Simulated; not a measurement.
# TmGe3, r2SCAN: a self-consistent calculation at fixed positions

Program: an electronic-structure code (development build), plane waves with its own PAW datasets. The cell is a known structure type with other elements put in, at an estimated volume. It was generated, and needn't be a real material.

## Input

Lengths are in Å, energies in eV and positions fractional. Keys for the starting density, mixing and convergence are left out.

```yaml
crystal:
  lattice:
    - [4.19786, 0.0, 0.0]
    - [0.0, 4.19786, 0.0]
    - [0.0, 0.0, 4.19786]
  atoms:
    - { symbol: Tm, position: [0.0, 0.0, 0.0] }
    - { symbol: Ge, position: [0.0, 0.5, 0.5] }
    - { symbol: Ge, position: [0.5, 0.0, 0.5] }
    - { symbol: Ge, position: [0.5, 0.5, 0.0] }
kpoints:
  mp_grid: { grid: [4, 4, 4], shift: [0.5, 0.5, 0.5] }
magnetization:
  spin_polarized: false
scf:
  occupations: { method: fermi_dirac }
  lower_state_search: standard
hamiltonian:
  pseudopotentials: { kind: paw }
  xc: r2scan
basis:
  ecutwfc: 500
```

## Result

- Free energy: -25832.2387 eV per cell, -6458.0597 eV per atom (its zero depends on the PAW datasets)
- Energy extrapolated to zero smearing: -25832.1325 eV per cell
- Valence electrons: 65
- k-points at the start of the run: 4
- Spin: not polarised

Electrons near each atom are the smooth valence density's integral over a sphere (radii in Å: Tm 1.40, Ge 1.40). The spheres may overlap, only waves up to 11 Å⁻¹ are summed, and the values aren't ionic charges.

| Atom | Electrons |
|---|---|
| Tm 1 | 21.01 |
| Ge 2 | 12.88 |
| Ge 3 | 12.88 |
| Ge 4 | 12.88 |

Long-wave Fourier components of the smooth valence density, as the integral over the cell of the density times exp(-iG·r), in electrons:

| h k l | d, Å | Re | Im |
|---|---|---|---|
| 0 0 1 | 4.198 | 7.20 | 0.00 |
| 0 1 0 | 4.198 | 7.20 | 0.00 |
| 1 0 0 | 4.198 | 7.20 | 0.00 |
| 0 1 1 | 2.968 | 6.01 | 0.00 |
| 0 1 -1 | 2.968 | 6.01 | 0.00 |
| 1 0 1 | 2.968 | 6.01 | 0.00 |
| 1 0 -1 | 2.968 | 6.01 | 0.00 |
| 1 1 0 | 2.968 | 6.01 | 0.00 |
| 1 -1 0 | 2.968 | 6.01 | 0.00 |
| 1 1 1 | 2.424 | 39.0 | 0.00 |
| 1 1 -1 | 2.424 | 39.0 | 0.00 |
| 1 -1 1 | 2.424 | 39.0 | 0.00 |
| 1 -1 -1 | 2.424 | 39.0 | 0.00 |
| 0 0 2 | 2.099 | 34.8 | 0.00 |

This state isn't known to be the ground state. Spin polarisation was switched off, and a magnetic state may lie much lower.
